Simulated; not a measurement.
# Ru2RbO6Na7, PBE: a self-consistent calculation at fixed positions

Program: an electronic-structure code (development build), plane waves with its own PAW datasets. The cell is a known structure type with other elements put in, at an estimated volume. It was generated, and needn't be a real material.

## Input

Lengths are in Å, energies in eV and positions fractional. Keys for the starting density, mixing and convergence are left out.

```yaml
crystal:
  lattice:
    - [0.0, 4.414251, 0.0]
    - [5.470907, -2.207126, 0.0]
    - [0.196271, 0.0, -10.811919]
  atoms:
    - { symbol: Ru, position: [0.5833, 0.1666, 0.7589] }
    - { symbol: Ru, position: [0.4167, 0.8334, 0.2411] }
    - { symbol: Rb, position: [0.0, 0.0, 0.0] }
    - { symbol: O, position: [0.6755, 0.351, 0.6058] }
    - { symbol: O, position: [0.3245, 0.649, 0.3942] }
    - { symbol: O, position: [0.3158, 0.6316, 0.1069] }
    - { symbol: O, position: [0.6842, 0.3684, 0.8931] }
    - { symbol: Na, position: [0.2728, 0.5456, 0.8967] }
    - { symbol: Na, position: [0.7272, 0.4544, 0.1033] }
    - { symbol: Na, position: [0.5, 0.0, 0.5] }
    - { symbol: Na, position: [0.8531, 0.7062, 0.7227] }
    - { symbol: Na, position: [0.1469, 0.2938, 0.2773] }
    - { symbol: O, position: [0.417, 0.834, 0.7323] }
    - { symbol: O, position: [0.583, 0.166, 0.2677] }
    - { symbol: Na, position: [0.2352, 0.4704, 0.5934] }
    - { symbol: Na, position: [0.7648, 0.5296, 0.4066] }
kpoints:
  mp_grid: { grid: [5, 4, 2], shift: [0.5, 0.0, 0.0] }
magnetization:
  spin_polarized: false
scf:
  occupations: { method: fermi_dirac }
  lower_state_search: "off"
hamiltonian:
  pseudopotentials: { kind: paw }
  xc: pbe
basis:
  ecutwfc: 420
```

## Result

- Free energy: -28834.5753 eV per cell, -1802.1610 eV per atom (its zero depends on the PAW datasets)
- Energy extrapolated to zero smearing: -28834.4325 eV per cell
- Valence electrons: 140
- k-points at the start of the run: 22
- Spin: not polarised

Electrons near each atom are the smooth valence density's integral over a sphere (radii in Å: Ru 1.40, Rb 1.40, O 0.95, Na 1.40). The spheres may overlap, only waves up to 11 Å⁻¹ are summed, and the values aren't ionic charges.

| Atom | Electrons |
|---|---|
| Ru 1 | 15.82 |
| Ru 2 | 15.82 |
| Rb 3 | 7.49 |
| O 4 | 5.66 |
| O 5 | 5.66 |
| O 6 | 5.68 |
| O 7 | 5.68 |
| Na 8 | 8.41 |
| Na 9 | 8.41 |
| Na 10 | 8.42 |
| Na 11 | 8.45 |
| Na 12 | 8.45 |
| O 13 | 5.68 |
| O 14 | 5.68 |
| Na 15 | 8.45 |
| Na 16 | 8.45 |

Long-wave Fourier components of the smooth valence density, as its integral over the cell times exp(-iG·r), in electrons:

| h k l | d, Å | Re | Im |
|---|---|---|---|
| 0 0 1 | 10.812 | -3.65 | 0.00 |
| 0 1 0 | 5.470 | -15.6 | 0.00 |
| 0 0 2 | 5.406 | -22.7 | 0.00 |
| 0 1 1 | 4.917 | 7.73 | 0.00 |
| 0 1 -1 | 4.846 | -8.33 | 0.00 |
| 1 0 0 | 4.094 | -32.0 | 0.00 |
| 1 -1 0 | 4.094 | -32.0 | 0.00 |
| 0 1 2 | 3.880 | -11.0 | 0.00 |
| 1 0 1 | 3.837 | -3.63 | 0.00 |
| 1 -1 -1 | 3.837 | -3.63 | 0.00 |
| 1 0 -1 | 3.820 | 21.1 | 0.00 |
| 1 -1 1 | 3.820 | 21.1 | 0.00 |
| 0 1 -2 | 3.811 | -14.6 | 0.00 |
| 0 0 3 | 3.604 | 1.84 | 0.00 |

This state isn't known to be the ground state.
